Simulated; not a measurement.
# Au4Nd2Ga4, r2SCAN +U: a self-consistent calculation at fixed positions

Program: an electronic-structure code (development build), plane waves with its own PAW datasets. The cell is a known structure type with other elements put in, at an estimated volume. It was generated, and needn't be a real material.

## Input

Lengths are in Å, energies in eV and positions fractional. Keys for the starting density, mixing and convergence are left out.

```yaml
crystal:
  lattice:
    - [4.389459, 4.389459, 0.0]
    - [-4.389459, 4.389459, 0.0]
    - [2.1947295, 2.1947295, -5.16489846]
  atoms:
    - { symbol: Au, position: [0.0, 0.75, 0.5], spin: 0.0 }
    - { symbol: Au, position: [0.5, 0.25, 0.5], spin: 0.0 }
    - { symbol: Au, position: [0.0, 0.25, 0.5], spin: 0.0 }
    - { symbol: Au, position: [0.5, 0.75, 0.5], spin: 0.0 }
    - { symbol: Nd, position: [0.0, 0.0, 0.0], spin: 3.0 }
    - { symbol: Nd, position: [0.5, 0.5, 0.0], spin: 3.0 }
    - { symbol: Ga, position: [0.375, 0.0, 0.25], spin: 0.0 }
    - { symbol: Ga, position: [0.875, 0.5, 0.25], spin: 0.0 }
    - { symbol: Ga, position: [0.125, 0.5, 0.75], spin: 0.0 }
    - { symbol: Ga, position: [0.625, 0.0, 0.75], spin: 0.0 }
kpoints:
  mp_grid: { grid: [4, 3, 4], shift: [0.0, 0.0, 0.0] }
magnetization:
  spin_polarized: true
scf:
  occupations: { method: fermi_dirac, width: 0.0242 }
hamiltonian:
  pseudopotentials: { kind: paw }
  xc: r2scan
  hubbard:
    projectors: all-electron-ortho-atomic
    sites: [{ species: Nd, l: f, u_eff: 4.85 }]
basis:
  ecutwfc: 500
```

## Result

- Free energy: -82511.4142 eV per cell, -8251.1414 eV per atom (its zero depends on the PAW datasets)
- Energy extrapolated to zero smearing: -82511.4088 eV per cell
- Valence electrons: 156
- k-points at the start of the run: 14
- Spin: collinear
- Total spin moment of the cell: about 6.7 μB

Electrons near each atom are the smooth valence density's integral over a sphere (radii in Å: Au 1.40, Nd 1.40, Ga 1.40). The spheres may overlap, only waves up to 11 Å⁻¹ are summed, and the values aren't ionic charges. The spin moments are the program's own, from other spheres that don't overlap.

| Atom | Electrons | Spin moment, μB |
|---|---|---|
| Au 1 | 18.05 | 0.01 |
| Au 2 | 18.05 | 0.01 |
| Au 3 | 18.05 | 0.01 |
| Au 4 | 18.05 | 0.01 |
| Nd 5 | 11.34 | 3.13 |
| Nd 6 | 11.34 | 3.13 |
| Ga 7 | 12.32 | 0.01 |
| Ga 8 | 12.32 | 0.01 |
| Ga 9 | 12.32 | 0.01 |
| Ga 10 | 12.32 | 0.01 |

Long-wave Fourier components of the smooth valence density, as its integral over the cell times exp(-iG·r), in electrons:

| h k l | d, Å | Re | Im |
|---|---|---|---|
| 0 0 1 | 5.165 | -43.2 | 0.00 |
| 1 1 0 | 4.040 | -12.1 | 0.00 |
| 1 1 1 | 4.040 | -12.1 | 0.00 |
| 1 -1 0 | 4.040 | -12.1 | 0.00 |
| 1 -1 1 | 4.040 | -12.1 | 0.00 |
| 0 2 0 | 3.104 | 1.98 | 0.00 |
| 2 0 1 | 3.104 | 1.98 | 0.00 |
| 1 1 2 | 2.709 | 35.4 | 0.00 |
| 1 1 -1 | 2.709 | 35.4 | 0.00 |
| 1 -1 2 | 2.709 | 35.4 | 0.00 |
| 1 -1 -1 | 2.709 | 35.4 | 0.00 |
| 0 2 1 | 2.660 | 52.6 | 0.00 |
| 0 2 -1 | 2.660 | 52.6 | 0.00 |
| 2 0 0 | 2.660 | 52.5 | 0.00 |

This state isn't known to be the ground state. An open f shell has many self-consistent states, and a run often ends in a higher one.
